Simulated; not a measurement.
# AuLu, a composed functional: a self-consistent calculation at fixed positions

Program: an electronic-structure code (development build), plane waves with its own PAW datasets. The cell is strained, with displaced atoms. It was generated, and needn't be a real material.

## Input

Lengths are in Å, energies in eV and positions fractional. Keys for the starting density, mixing and convergence are left out.

```yaml
crystal:
  lattice:
    - [3.523755, 0.003454, 0.00433]
    - [0.003454, 3.529339, 0.001429]
    - [0.00433, 0.001429, 3.531551]
  atoms:
    - { symbol: Au, position: [0.10598, 0.983826, 0.953617] }
    - { symbol: Lu, position: [0.470542, 0.597091, 0.49424] }
kpoints:
  mp_grid: { grid: [3, 3, 3], shift: [0, 0, 0] }
magnetization:
  spin_polarized: false
scf:
  occupations: { method: methfessel_paxton, width: 0.2215 }
hamiltonian:
  pseudopotentials: { kind: paw }
  xc:
    exchange: hjs_pbesol
    correlation: pbesol
    exx: { coeff: 0.336, omega: 0.272 }
basis:
  ecutwfc: 420
```

## Result

The hybrid ran on the mesh above. Its free energy and density were then corrected to a 5×5×5 mesh, by adding the change that a PBEsol run showed between the two meshes.

- Free energy: -27714.2407 eV per cell, -13857.1204 eV per atom (its zero depends on the PAW datasets)
- Valence electrons: 44
- k-points at the start of the run: 14
- Spin: not polarised

Electrons near each atom are the smooth valence density's integral over a sphere (radii in Å: Au 1.40, Lu 1.40). The spheres may overlap, only waves up to 11 Å⁻¹ are summed, and the values aren't ionic charges.

| Atom | Electrons |
|---|---|
| Au 1 | 18.10 |
| Lu 2 | 23.03 |

Long-wave Fourier components of the smooth valence density, as its integral over the cell times exp(-iG·r), in electrons:

| h k l | d, Å | Re | Im |
|---|---|---|---|
| 0 0 1 | 3.531 | -5.91 | 3.18 |
| 0 1 0 | 3.529 | -2.01 | 12.1 |
| 1 0 0 | 3.524 | -7.90 | -11.7 |
| 1 0 1 | 2.498 | 23.8 | -0.20 |
| 0 1 1 | 2.497 | 21.7 | -4.52 |
| 1 1 0 | 2.496 | 22.1 | -11.5 |
| 0 1 -1 | 2.495 | 21.6 | -11.0 |
| 1 0 -1 | 2.491 | 20.5 | -5.63 |
| 1 -1 0 | 2.491 | 17.5 | 4.12 |
| 1 1 1 | 2.041 | -5.00 | 2.95 |
| 1 -1 1 | 2.037 | -2.35 | -12.8 |
| 1 1 -1 | 2.036 | -6.81 | 0.30 |
| 1 -1 -1 | 2.035 | -5.91 | -15.1 |
| 0 0 2 | 1.766 | 15.5 | 3.86 |

This state isn't known to be the ground state.
